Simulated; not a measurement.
# ThTe, r2SCAN: a self-consistent calculation at fixed positions

Program: an electronic-structure code (development build), plane waves with its own PAW datasets. The cell matches entry 1527468 of the Crystallography Open Database, at 0.980 times its volume per atom.

## Input

Lengths are in Å, energies in eV and positions fractional. Keys for the starting density, mixing and convergence are left out.

```yaml
crystal:
  lattice:
    - [3.79836575, 0.0, 0.0]
    - [0.0, 3.79836575, 0.0]
    - [0.0, 0.0, 3.79836575]
  atoms:
    - { symbol: Th, position: [0.0, 0.0, 0.0] }
    - { symbol: Te, position: [0.5, 0.5, 0.5] }
kpoints:
  mp_grid: { grid: [5, 5, 5], shift: [0.5, 0.5, 0.5] }
magnetization:
  spin_polarized: false
scf:
  occupations: { method: fermi_dirac }
  lower_state_search: "off"
hamiltonian:
  pseudopotentials: { kind: paw }
  xc: r2scan
basis:
  ecutwfc: 500
```

## Result

- Free energy: -20241.8029 eV per cell, -10120.9014 eV per atom (its zero depends on the PAW datasets)
- Energy extrapolated to zero smearing: -20241.7756 eV per cell
- Valence electrons: 28
- k-points at the start of the run: 10
- Spin: not polarised

Electrons near each atom are the smooth valence density's integral over a sphere (radii in Å: Th 1.40, Te 1.40). The spheres may overlap, only waves up to 11 Å⁻¹ are summed, and the values aren't ionic charges.

| Atom | Electrons |
|---|---|
| Th 1 | 8.58 |
| Te 2 | 14.33 |

Long-wave Fourier components of the smooth valence density, as its integral over the cell times exp(-iG·r), in electrons:

| h k l | d, Å | Re | Im |
|---|---|---|---|
| 0 0 1 | 3.798 | -5.57 | 0.00 |
| 0 1 0 | 3.798 | -5.57 | 0.00 |
| 1 0 0 | 3.798 | -5.57 | 0.00 |
| 0 1 1 | 2.686 | 11.4 | 0.00 |
| 0 1 -1 | 2.686 | 11.4 | 0.00 |
| 1 0 1 | 2.686 | 11.4 | 0.00 |
| 1 0 -1 | 2.686 | 11.4 | 0.00 |
| 1 1 0 | 2.686 | 11.4 | 0.00 |
| 1 -1 0 | 2.686 | 11.4 | 0.00 |
| 1 1 1 | 2.193 | -5.25 | 0.00 |
| 1 1 -1 | 2.193 | -5.25 | 0.00 |
| 1 -1 1 | 2.193 | -5.25 | 0.00 |
| 1 -1 -1 | 2.193 | -5.25 | 0.00 |
| 0 0 2 | 1.899 | 6.38 | 0.00 |

This state isn't known to be the ground state.
